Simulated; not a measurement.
# KAlS2O8, r2SCAN: a self-consistent calculation at fixed positions

Program: an electronic-structure code (development build), plane waves with its own PAW datasets. The cell is strained, with displaced atoms. It was generated, and needn't be a real material.

## Input

Lengths are in Å, energies in eV and positions fractional. Keys for the starting density, mixing and convergence are left out.

```yaml
crystal:
  lattice:
    - [4.896349, -0.014135, 0.042874]
    - [-2.460416, 4.186811, -0.020918]
    - [0.072519, 0.001013, 7.817066]
  atoms:
    - { symbol: K, position: [0.996269, 0.9837, 0.99205] }
    - { symbol: Al, position: [0.00791, 0.001295, 0.491957] }
    - { symbol: S, position: [0.334313, 0.675024, 0.220403] }
    - { symbol: S, position: [0.650447, 0.31971, 0.776449] }
    - { symbol: O, position: [0.323799, 0.664058, 0.005847] }
    - { symbol: O, position: [0.66726, 0.326925, 0.982275] }
    - { symbol: O, position: [0.331289, 0.35356, 0.319077] }
    - { symbol: O, position: [0.653735, 0.963941, 0.312809] }
    - { symbol: O, position: [0.008606, 0.672597, 0.320005] }
    - { symbol: O, position: [0.331535, 0.329543, 0.697384] }
    - { symbol: O, position: [0.984138, 0.654666, 0.68939] }
    - { symbol: O, position: [0.671267, 0.022612, 0.677036] }
kpoints:
  mp_grid: { grid: [4, 4, 3], shift: [0.5, 0.0, 0.0] }
magnetization:
  spin_polarized: false
scf:
  occupations: { method: methfessel_paxton, width: 0.0109 }
  lower_state_search: "off"
hamiltonian:
  pseudopotentials: { kind: paw }
  xc: r2scan
basis:
  ecutwfc: 500
```

## Result

- Free energy: -8436.6841 eV per cell, -703.0570 eV per atom (its zero depends on the PAW datasets)
- Energy extrapolated to zero smearing: -8436.6841 eV per cell
- Valence electrons: 72
- k-points at the start of the run: 24
- Spin: not polarised

Electrons near each atom are the smooth valence density's integral over a sphere (radii in Å: K 1.40, Al 1.40, S 1.32, O 0.95). The spheres may overlap, only waves up to 11 Å⁻¹ are summed, and the values aren't ionic charges.

| Atom | Electrons |
|---|---|
| K 1 | 7.89 |
| Al 2 | 1.71 |
| S 3 | 6.71 |
| S 4 | 6.93 |
| O 5 | 5.58 |
| O 6 | 5.68 |
| O 7 | 5.63 |
| O 8 | 5.70 |
| O 9 | 5.62 |
| O 10 | 5.62 |
| O 11 | 5.61 |
| O 12 | 5.67 |

Long-wave Fourier components of the smooth valence density, as the integral over the cell of the density times exp(-iG·r), in electrons:

| h k l | d, Å | Re | Im |
|---|---|---|---|
| 0 0 1 | 7.816 | 5.49 | 0.98 |
| 1 -1 0 | 4.235 | -1.61 | -0.06 |
| 1 0 0 | 4.214 | -1.43 | -0.17 |
| 0 1 0 | 4.180 | -1.62 | 1.07 |
| 0 0 2 | 3.908 | -10.0 | 2.06 |
| 1 -1 1 | 3.748 | 7.07 | -1.20 |
| 1 0 1 | 3.734 | -6.18 | -0.04 |
| 1 -1 -1 | 3.700 | -7.37 | -0.36 |
| 0 1 1 | 3.686 | 8.22 | 0.16 |
| 0 1 -1 | 3.685 | -8.04 | -0.01 |
| 1 0 -1 | 3.685 | 6.29 | -0.71 |
| 1 -1 2 | 2.894 | 3.75 | 1.10 |
| 1 0 2 | 2.888 | 2.44 | 0.49 |
| 0 1 2 | 2.855 | 4.13 | -0.35 |

This state isn't known to be the ground state.
